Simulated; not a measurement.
# F6TlCs3, r2SCAN: a self-consistent calculation at fixed positions

Program: an electronic-structure code (development build), plane waves with its own PAW datasets. The cell matches entry 1529658 of the Crystallography Open Database, at 1.046 times its volume per atom.

## Input

Lengths are in Å, energies in eV and positions fractional. Keys for the starting density, mixing and convergence are left out.

```yaml
crystal:
  lattice:
    - [0.0, 6.892661, 0.0]
    - [6.892661, 0.0, 0.0]
    - [3.446331, 3.446331, -4.892876]
  atoms:
    - { symbol: F, position: [0.0, 0.29, 0.0] }
    - { symbol: F, position: [0.29, 0.0, 0.0] }
    - { symbol: F, position: [0.0, 0.71, 0.0] }
    - { symbol: F, position: [0.71, 0.0, 0.0] }
    - { symbol: Tl, position: [0.0, 0.0, 0.0] }
    - { symbol: F, position: [0.21, 0.21, 0.58] }
    - { symbol: F, position: [0.79, 0.79, 0.42] }
    - { symbol: Cs, position: [0.5, 0.5, 0.0] }
    - { symbol: Cs, position: [0.75, 0.25, 0.5] }
    - { symbol: Cs, position: [0.25, 0.75, 0.5] }
kpoints:
  mp_grid: { grid: [3, 3, 4], shift: [0.0, 0.0, 0.0] }
magnetization:
  spin_polarized: false
scf:
  occupations: { method: fermi_dirac }
  lower_state_search: "off"
hamiltonian:
  pseudopotentials: { kind: paw }
  xc: r2scan
basis:
  ecutwfc: 500
```

## Result

- Free energy: -33382.0381 eV per cell, -3338.2038 eV per atom (its zero depends on the PAW datasets)
- Energy extrapolated to zero smearing: -33382.0381 eV per cell
- Valence electrons: 82
- k-points at the start of the run: 14
- Spin: not polarised

Electrons near each atom are the smooth valence density's integral over a sphere (radii in Å: F 0.96, Tl 1.40, Cs 1.40). The spheres may overlap, only waves up to 11 Å⁻¹ are summed, and the values aren't ionic charges.

| Atom | Electrons |
|---|---|
| F 1 | 6.77 |
| F 2 | 6.77 |
| F 3 | 6.77 |
| F 4 | 6.77 |
| Tl 5 | 11.93 |
| F 6 | 6.75 |
| F 7 | 6.75 |
| Cs 8 | 6.68 |
| Cs 9 | 6.70 |
| Cs 10 | 6.70 |

Long-wave Fourier components of the smooth valence density, as its integral over the cell times exp(-iG·r), in electrons:

| h k l | d, Å | Re | Im |
|---|---|---|---|
| 0 1 0 | 5.635 | 17.5 | 0.00 |
| 0 1 1 | 5.635 | 17.5 | 0.00 |
| 1 0 0 | 5.635 | 17.5 | 0.00 |
| 1 0 1 | 5.635 | 17.5 | 0.00 |
| 0 0 1 | 4.893 | 18.8 | 0.00 |
| 1 1 1 | 4.874 | 10.5 | 0.00 |
| 1 -1 0 | 4.874 | 10.5 | 0.00 |
| 1 1 0 | 3.453 | 2.93 | 0.00 |
| 1 1 2 | 3.453 | 2.93 | 0.00 |
| 1 -1 1 | 3.453 | 2.93 | 0.00 |
| 1 -1 -1 | 3.453 | 2.93 | 0.00 |
| 0 2 1 | 3.446 | 32.8 | 0.00 |
| 2 0 1 | 3.446 | 32.8 | 0.00 |
| 0 1 2 | 2.948 | 4.62 | 0.00 |

This state isn't known to be the ground state.
